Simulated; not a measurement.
# Sr2Be2O8, a composed functional: a self-consistent calculation at fixed positions

Program: an electronic-structure code (development build), plane waves with its own PAW datasets. The cell is a known structure type with other elements put in, at an estimated volume, with no exact symmetry. It was generated, and needn't be a real material.

## Input

Lengths are in Å, energies in eV and positions fractional. Keys for the starting density, mixing and convergence are left out.

```yaml
crystal:
  lattice:
    - [-0.00146086, 4.83636509, 0.0009749]
    - [4.85363297, -0.00146086, 0.0023719]
    - [2.42325963, 2.41629061, -5.7428404]
  atoms:
    - { symbol: Sr, position: [0.848642, 0.65565, 0.747907] }
    - { symbol: Sr, position: [0.141109, 0.398923, 0.261792] }
    - { symbol: Be, position: [0.384976, 0.109444, 0.736373] }
    - { symbol: Be, position: [0.625308, 0.846136, 0.255556] }
    - { symbol: O, position: [0.156593, 0.265993, 0.92697] }
    - { symbol: O, position: [0.774236, 0.922817, 0.421666] }
    - { symbol: O, position: [0.453348, 0.796265, 0.913222] }
    - { symbol: O, position: [0.312198, 0.660447, 0.400745] }
    - { symbol: O, position: [0.850584, 0.698346, 0.080395] }
    - { symbol: O, position: [0.220565, 0.03573, 0.616308] }
    - { symbol: O, position: [0.575427, 0.235166, 0.065842] }
    - { symbol: O, position: [0.722253, 0.338764, 0.600649] }
kpoints:
  mp_grid: { grid: [4, 4, 3], shift: [0.0, 0.0, 0.5] }
magnetization:
  spin_polarized: false
scf:
  occupations: { method: gaussian, width: 0.2058 }
  lower_state_search: "off"
hamiltonian:
  pseudopotentials: { kind: paw }
  xc:
    exchange: { pbe: { weight: 1.0, kappa: 0.916, mu: 0.2295 } }
    correlation: { pbe: { weight: 1.0, beta: 0.0849 } }
basis:
  ecutwfc: 420
```

## Result

- Free energy: -11811.5824 eV per cell, -984.2985 eV per atom (its zero depends on the PAW datasets)
- Energy extrapolated to zero smearing: -11811.4109 eV per cell
- Valence electrons: 72
- k-points at the start of the run: 26
- Spin: not polarised

Electrons near each atom are the smooth valence density's integral over a sphere (radii in Å: Sr 1.40, Be 1.31, O 0.95). The spheres may overlap, only waves up to 11 Å⁻¹ are summed, and the values aren't ionic charges.

| Atom | Electrons |
|---|---|
| Sr 1 | 8.58 |
| Sr 2 | 8.40 |
| Be 3 | 4.61 |
| Be 4 | 4.05 |
| O 5 | 5.35 |
| O 6 | 5.47 |
| O 7 | 5.53 |
| O 8 | 5.58 |
| O 9 | 5.48 |
| O 10 | 5.58 |
| O 11 | 5.38 |
| O 12 | 5.47 |

Long-wave Fourier components of the smooth valence density, as its integral over the cell times exp(-iG·r), in electrons:

| h k l | d, Å | Re | Im |
|---|---|---|---|
| 0 0 1 | 5.745 | 0.75 | 1.60 |
| 0 1 0 | 4.473 | -3.86 | 2.72 |
| 0 1 1 | 4.470 | -4.16 | 2.43 |
| 1 0 0 | 4.458 | 1.86 | 1.37 |
| 1 0 1 | 4.457 | -6.17 | -0.29 |
| 1 -1 0 | 3.427 | 1.31 | -0.46 |
| 1 1 1 | 3.425 | 2.43 | -0.63 |
| 0 1 -1 | 3.008 | -2.84 | -4.82 |
| 0 1 2 | 3.005 | -2.72 | -1.51 |
| 1 0 -1 | 3.003 | -0.17 | 0.38 |
| 1 0 2 | 3.002 | 2.13 | 0.21 |
| 1 -1 1 | 2.944 | 13.9 | -0.69 |
| 1 1 0 | 2.943 | -9.68 | -1.06 |
| 1 -1 -1 | 2.942 | -9.74 | -2.90 |

This state isn't known to be the ground state.
